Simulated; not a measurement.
# Sb2Ta6, PBE with spin-orbit coupling: a self-consistent calculation at fixed positions

Program: an electronic-structure code (development build), plane waves with its own PAW datasets. The cell is a known structure type with other elements put in, at an estimated volume. It was generated, and needn't be a real material.

## Input

Lengths are in Å, energies in eV and positions fractional. Keys for the starting density, mixing and convergence are left out.

```yaml
crystal:
  lattice:
    - [5.285613, 0.0, 0.0]
    - [0.0, 5.285613, 0.0]
    - [0.0, 0.0, 5.285613]
  atoms:
    - { symbol: Sb, position: [0.0, 0.0, 0.0] }
    - { symbol: Sb, position: [0.5, 0.5, 0.5] }
    - { symbol: Ta, position: [0.25, 0.0, 0.5] }
    - { symbol: Ta, position: [0.5, 0.75, 0.0] }
    - { symbol: Ta, position: [0.75, 0.0, 0.5] }
    - { symbol: Ta, position: [0.5, 0.25, 0.0] }
    - { symbol: Ta, position: [0.0, 0.5, 0.75] }
    - { symbol: Ta, position: [0.0, 0.5, 0.25] }
kpoints:
  mp_grid: { grid: [4, 4, 4], shift: [0.0, 0.0, 0.0] }
magnetization:
  noncollinear: true
  spin_orbit: true
scf:
  occupations: { method: fermi_dirac }
hamiltonian:
  pseudopotentials: { kind: paw_fr }
  xc: pbe
basis:
  ecutwfc: 420
```

## Result

- Free energy: -72703.5834 eV per cell, -9087.9479 eV per atom (its zero depends on the PAW datasets)
- Energy extrapolated to zero smearing: -72703.5372 eV per cell
- Valence electrons: 108
- k-points at the start of the run: 10
- Spin: spinor wavefunctions, with every site's spin moment under 0.01 μB

Electrons near each atom are the smooth valence density's integral over a sphere (radii in Å: Sb 1.40, Ta 1.40). The spheres may overlap, only waves up to 11 Å⁻¹ are summed, and the values aren't ionic charges.

| Atom | Electrons |
|---|---|
| Sb 1 | 13.41 |
| Sb 2 | 13.41 |
| Ta 3 | 11.33 |
| Ta 4 | 11.33 |
| Ta 5 | 11.33 |
| Ta 6 | 11.33 |
| Ta 7 | 11.33 |
| Ta 8 | 11.33 |

Long-wave Fourier components of the smooth valence density, as its integral over the cell times exp(-iG·r), in electrons:

| h k l | d, Å | Re | Im |
|---|---|---|---|
| 0 1 1 | 3.737 | 4.24 | 0.00 |
| 0 1 -1 | 3.737 | 4.24 | 0.00 |
| 1 0 1 | 3.737 | 4.24 | 0.00 |
| 1 0 -1 | 3.737 | 4.24 | 0.00 |
| 1 1 0 | 3.737 | 4.24 | 0.00 |
| 1 -1 0 | 3.737 | 4.24 | 0.00 |
| 0 0 2 | 2.643 | 27.2 | 0.00 |
| 0 2 0 | 2.643 | 27.2 | 0.00 |
| 2 0 0 | 2.643 | 27.2 | 0.00 |
| 0 1 2 | 2.364 | 18.5 | 0.00 |
| 0 1 -2 | 2.364 | 18.5 | 0.00 |
| 0 2 1 | 2.364 | -18.5 | 0.00 |
| 0 2 -1 | 2.364 | -18.5 | 0.00 |
| 1 0 2 | 2.364 | -18.5 | 0.00 |

This state isn't known to be the ground state.
